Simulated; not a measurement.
# NGeCa3, PBE: a self-consistent calculation at fixed positions

Program: an electronic-structure code (development build), plane waves with its own PAW datasets. The cell is a slab in vacuum. It was generated, and needn't be a real material.

## Input

Lengths are in Å, energies in eV and positions fractional. Keys for the starting density, mixing and convergence are left out.

```yaml
crystal:
  lattice:
    - [4.706231, 0.0, 0.0]
    - [-0.042764, -4.73617, 0.0]
    - [0.0, 0.0, 20.84044264]
  atoms:
    - { symbol: "N", position: [0.515023, 0.488176, 0.55811715] }
    - { symbol: Ge, position: [0.011857, 0.011403, 0.4433104] }
    - { symbol: Ca, position: [0.499431, 0.501151, 0.44188285] }
    - { symbol: Ca, position: [0.491845, 0.968167, 0.55708132] }
    - { symbol: Ca, position: [0.977256, 0.495349, 0.55328069] }
kpoints:
  mp_grid: { grid: [4, 4, 1], shift: [0.5, 0.5, 0.0] }
magnetization:
  spin_polarized: false
scf:
  occupations: { method: fermi_dirac }
hamiltonian:
  pseudopotentials: { kind: paw }
  xc: pbe
basis:
  ecutwfc: 420
efield:
  axis: 3
  dipole_correction: true
```

## Result

- Free energy: -10130.9569 eV per cell, -2026.1914 eV per atom (its zero depends on the PAW datasets)
- Energy extrapolated to zero smearing: -10130.8865 eV per cell
- Valence electrons: 49
- k-points at the start of the run: 8
- Spin: not polarised

Electrons near each atom are the smooth valence density's integral over a sphere (radii in Å: N 1.02, Ge 1.40, Ca 1.40). The spheres may overlap, only waves up to 11 Å⁻¹ are summed, and the values aren't ionic charges.

| Atom | Electrons |
|---|---|
| N 1 | 4.75 |
| Ge 2 | 12.68 |
| Ca 3 | 8.42 |
| Ca 4 | 8.59 |
| Ca 5 | 8.65 |

Long-wave Fourier components of the smooth valence density, as its integral over the cell times exp(-iG·r), in electrons:

| h k l | d, Å | Re | Im |
|---|---|---|---|
| 0 0 1 | 20.840 | -45.4 | 0.08 |
| 0 0 2 | 10.420 | 35.4 | -0.15 |
| 0 0 3 | 6.947 | -21.4 | 0.21 |
| 0 0 4 | 5.210 | 6.31 | -0.27 |
| 0 1 0 | 4.736 | -0.35 | 0.12 |
| 1 0 0 | 4.706 | -0.22 | 0.22 |
| 0 1 1 | 4.618 | -0.26 | -3.26 |
| 0 1 -1 | 4.618 | 0.92 | 3.04 |
| 1 0 1 | 4.590 | -0.60 | -3.64 |
| 1 0 -1 | 4.590 | 0.78 | 3.23 |
| 0 1 2 | 4.312 | 0.82 | 5.84 |
| 0 1 -2 | 4.312 | -1.33 | -5.67 |
| 1 0 2 | 4.289 | 1.52 | 6.37 |
| 1 0 -2 | 4.289 | -1.01 | -6.03 |

This state isn't known to be the ground state.
